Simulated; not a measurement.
# Pt2Os4, r2SCANh: a self-consistent calculation at fixed positions

Program: an electronic-structure code (development build), plane waves with its own PAW datasets. The cell is a known structure type with other elements put in, at an estimated volume. It was generated, and needn't be a real material.

## Input

Lengths are in Å, energies in eV and positions fractional. Keys for the starting density, mixing and convergence are left out.

```yaml
crystal:
  lattice:
    - [0.0, 3.398238, 3.398238]
    - [3.398238, 0.0, 3.398238]
    - [3.398238, 3.398238, 0.0]
  atoms:
    - { symbol: Pt, position: [0.0, 0.0, 0.0] }
    - { symbol: Pt, position: [0.25, 0.25, 0.25] }
    - { symbol: Os, position: [0.625, 0.625, 0.625] }
    - { symbol: Os, position: [0.125, 0.625, 0.625] }
    - { symbol: Os, position: [0.625, 0.625, 0.125] }
    - { symbol: Os, position: [0.625, 0.125, 0.625] }
kpoints:
  mp_grid: { grid: [3, 3, 3], shift: [0, 0, 0] }
magnetization:
  spin_polarized: false
scf:
  occupations: { method: fermi_dirac }
hamiltonian:
  pseudopotentials: { kind: paw }
  xc: r2scanh
basis:
  ecutwfc: 500
```

## Result

The hybrid ran on the mesh above. Its free energy and density were then corrected to a 5×5×5 mesh, by adding the change that an r2SCAN run showed between the two meshes.

- Free energy: -70646.2169 eV per cell, -11774.3695 eV per atom (its zero depends on the PAW datasets)
- Valence electrons: 100
- k-points at the start of the run: 4
- Spin: not polarised

Electrons near each atom are the smooth valence density's integral over a sphere (radii in Å: Pt 1.40, Os 1.40). The spheres may overlap, only waves up to 11 Å⁻¹ are summed, and the values aren't ionic charges.

| Atom | Electrons |
|---|---|
| Pt 1 | 17.28 |
| Pt 2 | 17.28 |
| Os 3 | 15.96 |
| Os 4 | 15.96 |
| Os 5 | 15.96 |
| Os 6 | 15.96 |

Long-wave Fourier components of the smooth valence density, as its integral over the cell times exp(-iG·r), in electrons:

| h k l | d, Å | Re | Im |
|---|---|---|---|
| 0 0 1 | 3.924 | -2.76 | 2.76 |
| 0 1 0 | 3.924 | -2.76 | 2.76 |
| 1 0 0 | 3.924 | -2.76 | 2.76 |
| 1 1 1 | 3.924 | -2.76 | -2.76 |
| 0 1 -1 | 2.403 | 17.0 | 0.00 |
| 1 0 -1 | 2.403 | 17.0 | 0.00 |
| 1 1 2 | 2.403 | 17.0 | 0.00 |
| 1 2 1 | 2.403 | 17.0 | 0.00 |
| 1 -1 0 | 2.403 | 17.0 | 0.00 |
| 2 1 1 | 2.403 | 17.0 | 0.00 |
| 1 1 -1 | 2.049 | 14.2 | -14.2 |
| 1 2 0 | 2.049 | 14.2 | 14.2 |
| 2 1 0 | 2.049 | 14.2 | 14.2 |
| 2 2 1 | 2.049 | 14.2 | -14.2 |

This state isn't known to be the ground state.
